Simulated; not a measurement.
# BeAu, r2SCAN: a self-consistent calculation at fixed positions

Program: an electronic-structure code (development build), plane waves with its own PAW datasets. The cell is a known structure type with other elements put in, at an estimated volume. It was generated, and needn't be a real material.

## Input

Lengths are in Å, energies in eV and positions fractional. Keys for the starting density, mixing and convergence are left out.

```yaml
crystal:
  lattice:
    - [2.964456, 0.0, 0.0]
    - [0.0, 2.964456, 0.0]
    - [0.0, 0.0, 2.964456]
  atoms:
    - { symbol: Be, position: [0.0, 0.0, 0.0] }
    - { symbol: Au, position: [0.5, 0.5, 0.5] }
kpoints:
  mp_grid: { grid: [6, 6, 6], shift: [0.0, 0.0, 0.0] }
magnetization:
  spin_polarized: false
scf:
  occupations: { method: fermi_dirac }
  lower_state_search: "off"
hamiltonian:
  pseudopotentials: { kind: paw }
  xc: r2scan
basis:
  ecutwfc: 500
```

## Result

- Free energy: -13257.0097 eV per cell, -6628.5049 eV per atom (its zero depends on the PAW datasets)
- Energy extrapolated to zero smearing: -13257.0024 eV per cell
- Valence electrons: 21
- k-points at the start of the run: 20
- Spin: not polarised

Electrons near each atom are the smooth valence density's integral over a sphere (radii in Å: Be 1.31, Au 1.40). The spheres may overlap, only waves up to 11 Å⁻¹ are summed, and the values aren't ionic charges.

| Atom | Electrons |
|---|---|
| Be 1 | 1.87 |
| Au 2 | 18.03 |

Long-wave Fourier components of the smooth valence density, as the integral over the cell of the density times exp(-iG·r), in electrons:

| h k l | d, Å | Re | Im |
|---|---|---|---|
| 0 0 1 | 2.965 | -11.1 | 0.00 |
| 0 1 0 | 2.965 | -11.1 | 0.00 |
| 1 0 0 | 2.965 | -11.1 | 0.00 |
| 0 1 1 | 2.096 | 7.61 | 0.00 |
| 0 1 -1 | 2.096 | 7.61 | 0.00 |
| 1 0 1 | 2.096 | 7.61 | 0.00 |
| 1 0 -1 | 2.096 | 7.61 | 0.00 |
| 1 1 0 | 2.096 | 7.61 | 0.00 |
| 1 -1 0 | 2.096 | 7.61 | 0.00 |
| 1 1 1 | 1.712 | -5.28 | 0.00 |
| 1 1 -1 | 1.712 | -5.28 | 0.00 |
| 1 -1 1 | 1.712 | -5.28 | 0.00 |
| 1 -1 -1 | 1.712 | -5.28 | 0.00 |
| 0 0 2 | 1.482 | 3.59 | 0.00 |

This state isn't known to be the ground state.
